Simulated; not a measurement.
# CrCa3O, a composed functional: a self-consistent calculation at fixed positions

Program: an electronic-structure code (development build), plane waves with its own PAW datasets. The cell is a known structure type with other elements put in, at an estimated volume. It was generated, and needn't be a real material.

## Input

Lengths are in Å, energies in eV and positions fractional. Keys for the starting density, mixing and convergence are left out.

```yaml
crystal:
  lattice:
    - [4.58180198, 0.0, 0.0]
    - [0.0, 4.58180198, 0.0]
    - [0.0, 0.0, 4.58180198]
  atoms:
    - { symbol: Cr, position: [0.5, 0.5, 0.5], spin: 3.0 }
    - { symbol: Ca, position: [0.5, 0.0, 0.0] }
    - { symbol: Ca, position: [0.0, 0.5, 0.0] }
    - { symbol: Ca, position: [0.0, 0.0, 0.5] }
    - { symbol: O, position: [0.0, 0.0, 0.0] }
kpoints:
  mp_grid: { grid: [2, 2, 2], shift: [0, 0, 0] }
magnetization:
  spin_polarized: true
scf:
  occupations: { method: cold, width: 0.0258 }
  lower_state_search: full
hamiltonian:
  pseudopotentials: { kind: paw }
  xc: { preset: r2scan0, exx: 0.302 }
basis:
  ecutwfc: 500
```

## Result

The hybrid ran on the mesh above. Its free energy and density were then corrected to a 4×4×4 mesh, by adding the change that an r2SCAN run showed between the two meshes.

- Free energy: -9415.6117 eV per cell, -1883.1223 eV per atom (its zero depends on the PAW datasets)
- Valence electrons: 50
- Spin: collinear
- Total spin moment of the cell: about 4.8 μB

Electrons near each atom are the smooth valence density's integral over a sphere (radii in Å: Cr 1.40, Ca 1.40, O 0.95). The spheres may overlap, only waves up to 11 Å⁻¹ are summed, and the values aren't ionic charges. The spin moments are the program's own, from other spheres that don't overlap.

| Atom | Electrons | Spin moment, μB |
|---|---|---|
| Cr 1 | 13.05 | 4.45 |
| Ca 2 | 8.64 | 0.00 |
| Ca 3 | 8.64 | 0.00 |
| Ca 4 | 8.64 | 0.00 |
| O 5 | 5.81 | 0.02 |

Long-wave Fourier components of the smooth valence density, as its integral over the cell times exp(-iG·r), in electrons:

| h k l | d, Å | Re | Im |
|---|---|---|---|
| 0 0 1 | 4.582 | 1.12 | 0.00 |
| 0 1 0 | 4.582 | 1.12 | 0.00 |
| 1 0 0 | 4.582 | 1.12 | 0.00 |
| 0 1 1 | 3.240 | 8.71 | 0.00 |
| 0 1 -1 | 3.240 | 8.67 | 0.00 |
| 1 0 1 | 3.240 | 8.67 | 0.00 |
| 1 0 -1 | 3.240 | 8.71 | 0.00 |
| 1 1 0 | 3.240 | 8.71 | 0.00 |
| 1 -1 0 | 3.240 | 8.67 | 0.00 |
| 1 1 1 | 2.645 | -19.3 | 0.00 |
| 1 1 -1 | 2.645 | -19.3 | 0.00 |
| 1 -1 1 | 2.645 | -19.2 | 0.00 |
| 1 -1 -1 | 2.645 | -19.3 | 0.00 |
| 0 0 2 | 2.291 | 24.5 | 0.00 |

This state isn't known to be the ground state. A hybrid can settle in a wrong state on a partly filled d or f shell, so these values are doubtful.
